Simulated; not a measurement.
# Gd3Au3In3, a composed functional: a self-consistent calculation at fixed positions

Program: an electronic-structure code (development build), plane waves with its own PAW datasets. The cell is a crystal's, with a point defect. It was generated, and needn't be a real material.

## Input

Lengths are in Å, energies in eV and positions fractional. Keys for the starting density, mixing and convergence are left out.

```yaml
crystal:
  lattice:
    - [3.818676, 6.612014, 0.039187]
    - [-3.849992, 6.630094, 0.042702]
    - [-0.001817, 0.024432, 3.963011]
  atoms:
    - { symbol: Gd, position: [0.58308, 0.407542, 0.988546] }
    - { symbol: Gd, position: [0.393012, 0.016832, 0.996562] }
    - { symbol: Gd, position: [0.006304, 0.576022, 0.013911] }
    - { symbol: Au, position: [0.022168, 0.994034, 8.8e-05] }
    - { symbol: Au, position: [0.273931, 0.720813, 0.467465] }
    - { symbol: In, position: [0.717597, 0.022639, 0.491553] }
    - { symbol: In, position: [0.994236, 0.262103, 0.489408] }
    - { symbol: In, position: [0.361328, 0.323609, 0.539853] }
    - { symbol: Au, position: [0.674675, 0.682115, 0.518592] }
kpoints:
  mp_grid: { grid: [3, 3, 5], shift: [0.5, 0.5, 0.0] }
magnetization:
  spin_polarized: false
scf:
  occupations: { method: fermi_dirac, width: 0.0517 }
  lower_state_search: "off"
hamiltonian:
  pseudopotentials: { kind: paw }
  xc:
    exchange: { pbe: { weight: 1.0, kappa: 1.023, mu: 0.2567 } }
    correlation: lyp
basis:
  ecutwfc: 420
```

## Result

- Free energy: -84594.9864 eV per cell, -9399.4429 eV per atom (its zero depends on the PAW datasets)
- Energy extrapolated to zero smearing: -84594.9124 eV per cell
- Valence electrons: 150
- k-points at the start of the run: 23
- Spin: not polarised

Electrons near each atom are the smooth valence density's integral over a sphere (radii in Å: Gd 1.40, Au 1.40, In 1.40). The spheres may overlap, only waves up to 11 Å⁻¹ are summed, and the values aren't ionic charges.

| Atom | Electrons |
|---|---|
| Gd 1 | 15.97 |
| Gd 2 | 15.97 |
| Gd 3 | 15.92 |
| Au 4 | 17.97 |
| Au 5 | 17.91 |
| In 6 | 11.69 |
| In 7 | 11.64 |
| In 8 | 11.96 |
| Au 9 | 17.98 |

Long-wave Fourier components of the smooth valence density, as its integral over the cell times exp(-iG·r), in electrons:

| h k l | d, Å | Re | Im |
|---|---|---|---|
| 0 1 0 | 6.650 | 0.73 | 6.67 |
| 1 0 0 | 6.622 | -1.95 | -3.85 |
| 1 1 0 | 6.621 | 6.54 | -3.78 |
| 0 0 1 | 3.963 | -3.00 | 0.06 |
| 1 -1 0 | 3.834 | 4.68 | -7.12 |
| 1 2 0 | 3.833 | 10.9 | -4.57 |
| 2 1 0 | 3.818 | 7.79 | -10.1 |
| 1 1 1 | 3.419 | 3.85 | -1.75 |
| 0 1 1 | 3.415 | 11.7 | -10.3 |
| 1 0 1 | 3.409 | 9.44 | -9.06 |
| 0 1 -1 | 3.394 | 4.77 | -8.24 |
| 1 0 -1 | 3.392 | 13.8 | -0.90 |
| 1 1 -1 | 3.382 | 4.18 | 3.97 |
| 0 2 0 | 3.325 | 9.49 | -8.91 |

This state isn't known to be the ground state.
